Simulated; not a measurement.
# Cs2Cu4I6, PBE: a self-consistent calculation at fixed positions

Program: an electronic-structure code (development build), plane waves with its own PAW datasets. The cell is strained, with displaced atoms. It was generated, and needn't be a real material.

## Input

Lengths are in Å, energies in eV and positions fractional. Keys for the starting density, mixing and convergence are left out.

```yaml
crystal:
  lattice:
    - [5.123019, 6.591351, -0.030844]
    - [5.245337, -6.689298, 0.01877]
    - [0.006979, 0.022965, -6.077778]
  atoms:
    - { symbol: Cs, position: [0.671101, 0.329927, 0.725055] }
    - { symbol: Cs, position: [0.288814, 0.661874, 0.322248] }
    - { symbol: Cu, position: [0.847295, 0.842693, 0.015522] }
    - { symbol: Cu, position: [0.16708, 0.142143, 0.502128] }
    - { symbol: Cu, position: [0.145117, 0.127731, 0.021697] }
    - { symbol: Cu, position: [0.853666, 0.804533, 0.513782] }
    - { symbol: I, position: [0.158481, 0.894006, 0.767299] }
    - { symbol: I, position: [0.876489, 0.147241, 0.254801] }
    - { symbol: I, position: [0.576437, 0.855535, 0.774239] }
    - { symbol: I, position: [0.405788, 0.158476, 0.304716] }
    - { symbol: I, position: [0.826399, 0.620604, 0.204606] }
    - { symbol: I, position: [0.153705, 0.351743, 0.711526] }
kpoints:
  mp_grid: { grid: [3, 3, 3], shift: [0.5, 0.5, 0.0] }
magnetization:
  spin_polarized: false
scf:
  occupations: { method: gaussian, width: 0.1857 }
  lower_state_search: "off"
hamiltonian:
  pseudopotentials: { kind: paw }
  xc: pbe
basis:
  ecutwfc: 420
```

## Result

- Free energy: -82924.4885 eV per cell, -6910.3740 eV per atom (its zero depends on the PAW datasets)
- Energy extrapolated to zero smearing: -82924.4885 eV per cell
- Valence electrons: 196
- k-points at the start of the run: 14
- Spin: not polarised

Electrons near each atom are the smooth valence density's integral over a sphere (radii in Å: Cs 1.40, Cu 1.40, I 1.40). The spheres may overlap, only waves up to 11 Å⁻¹ are summed, and the values aren't ionic charges.

| Atom | Electrons |
|---|---|
| Cs 1 | 6.68 |
| Cs 2 | 6.70 |
| Cu 3 | 18.68 |
| Cu 4 | 19.05 |
| Cu 5 | 18.42 |
| Cu 6 | 18.29 |
| I 7 | 15.16 |
| I 8 | 15.10 |
| I 9 | 15.08 |
| I 10 | 15.24 |
| I 11 | 15.34 |
| I 12 | 15.32 |

Long-wave Fourier components of the smooth valence density, as its integral over the cell times exp(-iG·r), in electrons:

| h k l | d, Å | Re | Im |
|---|---|---|---|
| 0 1 0 | 8.246 | 51.9 | -0.64 |
| 1 0 0 | 8.098 | 45.2 | -4.15 |
| 1 -1 0 | 6.639 | 64.8 | -11.9 |
| 0 0 1 | 6.078 | -5.06 | -0.99 |
| 1 1 0 | 5.184 | -38.8 | -11.8 |
| 0 1 -1 | 4.899 | 18.6 | 6.64 |
| 0 1 1 | 4.886 | -8.18 | 13.4 |
| 1 0 1 | 4.876 | 23.6 | 6.62 |
| 1 0 -1 | 4.846 | -14.1 | 16.5 |
| 1 -1 1 | 4.500 | -13.4 | -0.77 |
| 1 -1 -1 | 4.466 | 17.9 | 5.66 |
| 0 2 0 | 4.123 | -39.6 | -6.86 |
| 1 -2 0 | 4.098 | 19.7 | -5.71 |
| 2 0 0 | 4.049 | -33.3 | 0.37 |

This state isn't known to be the ground state.
